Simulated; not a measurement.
# Os, PBE: a self-consistent calculation at fixed positions

Program: an electronic-structure code (development build), plane waves with its own PAW datasets. The system is an isolated atom, molecule or cluster in a periodic box.

## Input

Lengths are in Å, energies in eV and positions fractional. Keys for the starting density, mixing and convergence are left out.

```yaml
crystal:
  lattice:
    - [5.750211, 0.0, 0.0]
    - [0.0, 5.809344, 0.0]
    - [0.0, 0.0, 9.164904]
  atoms:
    - { symbol: Os, position: [0.006841, 0.726086, 0.098219] }
kpoints:
  mp_grid: { grid: [1, 1, 1], shift: [0.0, 0.0, 0.0] }
magnetization:
  spin_polarized: false
scf:
  occupations: { method: fermi_dirac }
  lower_state_search: "off"
hamiltonian:
  pseudopotentials: { kind: paw }
  xc: pbe
basis:
  ecutwfc: 420
```

## Result

- Free energy: -11374.6732 eV per cell, -11374.6732 eV per atom (its zero depends on the PAW datasets)
- Energy extrapolated to zero smearing: -11374.3107 eV per cell
- Valence electrons: 16
- k-points at the start of the run: 1
- Spin: not polarised

Electrons near each atom are the smooth valence density's integral over a sphere (radii in Å: Os 1.40). The spheres may overlap, only waves up to 11 Å⁻¹ are summed, and the values aren't ionic charges.

| Atom | Electrons |
|---|---|
| Os 1 | 14.00 |

Long-wave Fourier components of the smooth valence density, as its integral over the cell times exp(-iG·r), in electrons:

| h k l | d, Å | Re | Im |
|---|---|---|---|
| 0 0 1 | 9.165 | 12.1 | -8.61 |
| 0 1 0 | 5.809 | -2.00 | 13.2 |
| 1 0 0 | 5.750 | 13.3 | -0.57 |
| 0 1 1 | 4.907 | 5.64 | 11.2 |
| 0 1 -1 | 4.907 | -8.70 | 9.02 |
| 1 0 1 | 4.871 | 9.86 | -7.65 |
| 1 0 -1 | 4.871 | 10.5 | 6.78 |
| 0 0 2 | 4.582 | 4.03 | -11.5 |
| 1 1 0 | 4.087 | -1.22 | 11.3 |
| 1 -1 0 | 4.087 | -2.18 | -11.2 |
| 1 1 1 | 3.732 | 5.24 | 9.36 |
| 1 1 -1 | 3.732 | -7.11 | 8.04 |
| 1 -1 1 | 3.732 | -7.77 | -7.40 |
| 1 -1 -1 | 3.732 | 4.41 | -9.78 |

This state isn't known to be the ground state.
